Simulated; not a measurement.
# Be2Cu2, r2SCAN: a self-consistent calculation at fixed positions

Program: an electronic-structure code (development build), plane waves with its own PAW datasets. The cell is disordered. It was generated, and needn't be a real material.

## Input

Lengths are in Å, energies in eV and positions fractional. Keys for the starting density, mixing and convergence are left out.

```yaml
crystal:
  lattice:
    - [3.843933, 0.582983, -0.473343]
    - [-0.11625, 3.371698, 0.153491]
    - [-0.161533, 0.769817, 3.361456]
  atoms:
    - { symbol: Be, position: [0.463933, 0.210531, 0.21664] }
    - { symbol: Be, position: [0.954666, 0.155853, 0.644046] }
    - { symbol: Cu, position: [0.885638, 0.565496, 0.032931] }
    - { symbol: Cu, position: [0.324581, 0.628771, 0.586887] }
kpoints:
  mp_grid: { grid: [5, 6, 6], shift: [0.0, 0.5, 0.0] }
magnetization:
  spin_polarized: false
scf:
  occupations: { method: cold, width: 0.0122 }
  lower_state_search: "off"
hamiltonian:
  pseudopotentials: { kind: paw }
  xc: r2scan
basis:
  ecutwfc: 500
```

## Result

- Free energy: -13447.5972 eV per cell, -3361.8993 eV per atom (its zero depends on the PAW datasets)
- Energy extrapolated to zero smearing: -13447.5972 eV per cell
- Valence electrons: 42
- k-points at the start of the run: 90
- Spin: not polarised

Electrons near each atom are the smooth valence density's integral over a sphere (radii in Å: Be 1.31, Cu 1.40). The spheres may overlap, only waves up to 11 Å⁻¹ are summed, and the values aren't ionic charges.

| Atom | Electrons |
|---|---|
| Be 1 | 2.10 |
| Be 2 | 2.22 |
| Cu 3 | 18.98 |
| Cu 4 | 18.95 |

Long-wave Fourier components of the smooth valence density, as the integral over the cell of the density times exp(-iG·r), in electrons:

| h k l | d, Å | Re | Im |
|---|---|---|---|
| 1 0 0 | 3.838 | 4.83 | -3.69 |
| 0 0 1 | 3.279 | 1.56 | 4.63 |
| 0 1 0 | 3.216 | -23.6 | 15.6 |
| 1 0 -1 | 2.728 | 7.11 | 24.1 |
| 0 1 1 | 2.719 | -8.64 | -5.27 |
| 1 1 0 | 2.672 | 0.22 | -0.10 |
| 1 0 1 | 2.310 | 21.5 | 13.0 |
| 1 -1 0 | 2.300 | -9.51 | 0.48 |
| 1 -1 -1 | 2.230 | 6.84 | -19.8 |
| 1 1 1 | 2.208 | -23.8 | 1.94 |
| 0 1 -1 | 2.024 | -0.15 | -0.67 |
| 1 1 -1 | 1.957 | -17.0 | -13.7 |
| 2 0 0 | 1.919 | -5.04 | 19.7 |
| 2 0 -1 | 1.792 | 8.82 | 6.32 |

This state isn't known to be the ground state.
